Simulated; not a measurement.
# Li4Co2Sn2S8, r2SCAN: a self-consistent calculation at fixed positions

Program: an electronic-structure code (development build), plane waves with its own PAW datasets. The cell is strained, with displaced atoms. It was generated, and needn't be a real material.

## Input

Lengths are in Å, energies in eV and positions fractional. Keys for the starting density, mixing and convergence are left out.

```yaml
crystal:
  lattice:
    - [6.4957, 0.050309, 0.070331]
    - [0.053284, 6.716065, 0.032686]
    - [0.08974, 0.038644, 7.955571]
  atoms:
    - { symbol: Li, position: [0.324281, 0.161041, 0.464398] }
    - { symbol: Li, position: [0.776655, 0.827877, 0.954293] }
    - { symbol: Li, position: [0.309396, 0.608744, 0.195488] }
    - { symbol: Li, position: [0.824772, 0.345048, 0.724625] }
    - { symbol: Co, position: [0.782669, 0.357264, 0.212554] }
    - { symbol: Co, position: [0.301603, 0.663214, 0.721356] }
    - { symbol: Sn, position: [0.32346, 0.205311, 0.955874] }
    - { symbol: Sn, position: [0.795038, 0.803242, 0.442041] }
    - { symbol: S, position: [0.420713, 0.343618, 0.176614] }
    - { symbol: S, position: [0.94462, 0.685451, 0.707712] }
    - { symbol: S, position: [0.93497, 0.170636, 0.979044] }
    - { symbol: S, position: [0.449501, 0.831386, 0.438545] }
    - { symbol: S, position: [0.416996, 0.827579, 0.950101] }
    - { symbol: S, position: [0.925547, 0.133572, 0.429428] }
    - { symbol: S, position: [0.466366, 0.377803, 0.696197] }
    - { symbol: S, position: [0.961769, 0.66098, 0.212731] }
kpoints:
  mp_grid: { grid: [3, 3, 3], shift: [0.0, 0.0, 0.0] }
magnetization:
  spin_polarized: false
scf:
  occupations: { method: fermi_dirac, width: 0.0173 }
  lower_state_search: "off"
hamiltonian:
  pseudopotentials: { kind: paw }
  xc: r2scan
basis:
  ecutwfc: 500
```

## Result

- Free energy: -30415.0158 eV per cell, -1900.9385 eV per atom (its zero depends on the PAW datasets)
- Energy extrapolated to zero smearing: -30415.0040 eV per cell
- Valence electrons: 122
- k-points at the start of the run: 14
- Spin: not polarised

Electrons near each atom are the smooth valence density's integral over a sphere (radii in Å: Li 1.40, Co 1.39, Sn 1.40, S 1.32). The spheres may overlap, only waves up to 11 Å⁻¹ are summed, and the values aren't ionic charges.

| Atom | Electrons |
|---|---|
| Li 1 | 2.65 |
| Li 2 | 2.79 |
| Li 3 | 3.46 |
| Li 4 | 2.79 |
| Co 5 | 16.28 |
| Co 6 | 16.50 |
| Sn 7 | 12.44 |
| Sn 8 | 12.51 |
| S 9 | 5.72 |
| S 10 | 5.37 |
| S 11 | 5.27 |
| S 12 | 5.42 |
| S 13 | 5.31 |
| S 14 | 5.32 |
| S 15 | 5.39 |
| S 16 | 5.44 |

Long-wave Fourier components of the smooth valence density, as its integral over the cell times exp(-iG·r), in electrons:

| h k l | d, Å | Re | Im |
|---|---|---|---|
| 0 0 1 | 7.954 | 2.72 | -2.33 |
| 0 1 0 | 6.715 | -12.0 | 2.57 |
| 1 0 0 | 6.494 | -3.96 | 1.06 |
| 0 1 1 | 5.155 | -19.2 | -22.0 |
| 0 1 -1 | 5.107 | 13.9 | -21.9 |
| 1 0 1 | 5.085 | 24.0 | -21.6 |
| 1 0 -1 | 4.977 | -33.3 | -2.37 |
| 1 1 0 | 4.705 | 7.12 | 1.51 |
| 1 -1 0 | 4.632 | -3.26 | -0.25 |
| 1 1 1 | 4.090 | -11.0 | -0.11 |
| 1 -1 1 | 4.019 | -14.5 | -5.93 |
| 1 1 -1 | 4.010 | 8.67 | -10.7 |
| 1 -1 -1 | 3.987 | 8.01 | -8.47 |
| 0 0 2 | 3.977 | -10.2 | 0.17 |

This state isn't known to be the ground state.
